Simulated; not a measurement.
# O6Ba2Mn2, a composed functional: a self-consistent calculation at fixed positions

Program: an electronic-structure code (development build), plane waves with its own PAW datasets. The cell matches entry 4002228 of the Crystallography Open Database, at 0.968 times its volume per atom.

## Input

Lengths are in Å, energies in eV and positions fractional. Keys for the starting density, mixing and convergence are left out.

```yaml
crystal:
  lattice:
    - [5.63810155, 0.0, 0.0]
    - [-2.81905078, 4.88274375, 0.0]
    - [0.0, 0.0, 4.76326637]
  atoms:
    - { symbol: O, position: [0.1495, 0.299, 0.25] }
    - { symbol: O, position: [0.8505, 0.1495, 0.75] }
    - { symbol: O, position: [0.701, 0.8505, 0.25] }
    - { symbol: O, position: [0.8505, 0.701, 0.75] }
    - { symbol: O, position: [0.1495, 0.8505, 0.25] }
    - { symbol: O, position: [0.299, 0.1495, 0.75] }
    - { symbol: Ba, position: [0.3333, 0.6667, 0.75] }
    - { symbol: Ba, position: [0.6666, 0.3333, 0.25] }
    - { symbol: Mn, position: [0.0, 0.0, 0.0] }
    - { symbol: Mn, position: [0.0, 0.0, 0.5] }
kpoints:
  mp_grid: { grid: [4, 4, 4], shift: [0.0, 0.0, 0.0] }
magnetization:
  spin_polarized: false
scf:
  occupations: { method: fermi_dirac }
  lower_state_search: "off"
hamiltonian:
  pseudopotentials: { kind: paw }
  xc:
    exchange: { pbe: { weight: 1.0, kappa: 0.522, mu: 0.1105 } }
    correlation: pbe
basis:
  ecutwfc: 420
```

## Result

- Free energy: -22741.6484 eV per cell, -2274.1648 eV per atom (its zero depends on the PAW datasets)
- Energy extrapolated to zero smearing: -22741.5248 eV per cell
- Valence electrons: 86
- k-points at the start of the run: 21
- Spin: not polarised

Electrons near each atom are the smooth valence density's integral over a sphere (radii in Å: O 0.95, Ba 1.40, Mn 1.40). The spheres may overlap, only waves up to 11 Å⁻¹ are summed, and the values aren't ionic charges.

| Atom | Electrons |
|---|---|
| O 1 | 5.65 |
| O 2 | 5.65 |
| O 3 | 5.65 |
| O 4 | 5.65 |
| O 5 | 5.65 |
| O 6 | 5.65 |
| Ba 7 | 7.35 |
| Ba 8 | 7.35 |
| Mn 9 | 16.47 |
| Mn 10 | 16.47 |

Long-wave Fourier components of the smooth valence density, as its integral over the cell times exp(-iG·r), in electrons:

| h k l | d, Å | Re | Im |
|---|---|---|---|
| 0 1 0 | 4.883 | 28.5 | 0.00 |
| 1 0 0 | 4.883 | 28.5 | 0.00 |
| 1 -1 0 | 4.883 | 28.5 | 0.00 |
| 0 1 1 | 3.410 | -0.97 | 0.00 |
| 0 1 -1 | 3.410 | 0.97 | 0.00 |
| 1 0 1 | 3.410 | 0.96 | 0.00 |
| 1 0 -1 | 3.410 | -0.96 | 0.00 |
| 1 -1 1 | 3.410 | -0.96 | 0.00 |
| 1 -1 -1 | 3.410 | 0.96 | 0.00 |
| 1 -2 0 | 2.819 | 18.1 | 0.00 |
| 1 1 0 | 2.819 | 18.1 | 0.00 |
| 2 -1 0 | 2.819 | 18.1 | 0.00 |
| 0 2 0 | 2.441 | 4.86 | 0.00 |
| 2 0 0 | 2.441 | 4.87 | 0.00 |

This state isn't known to be the ground state.
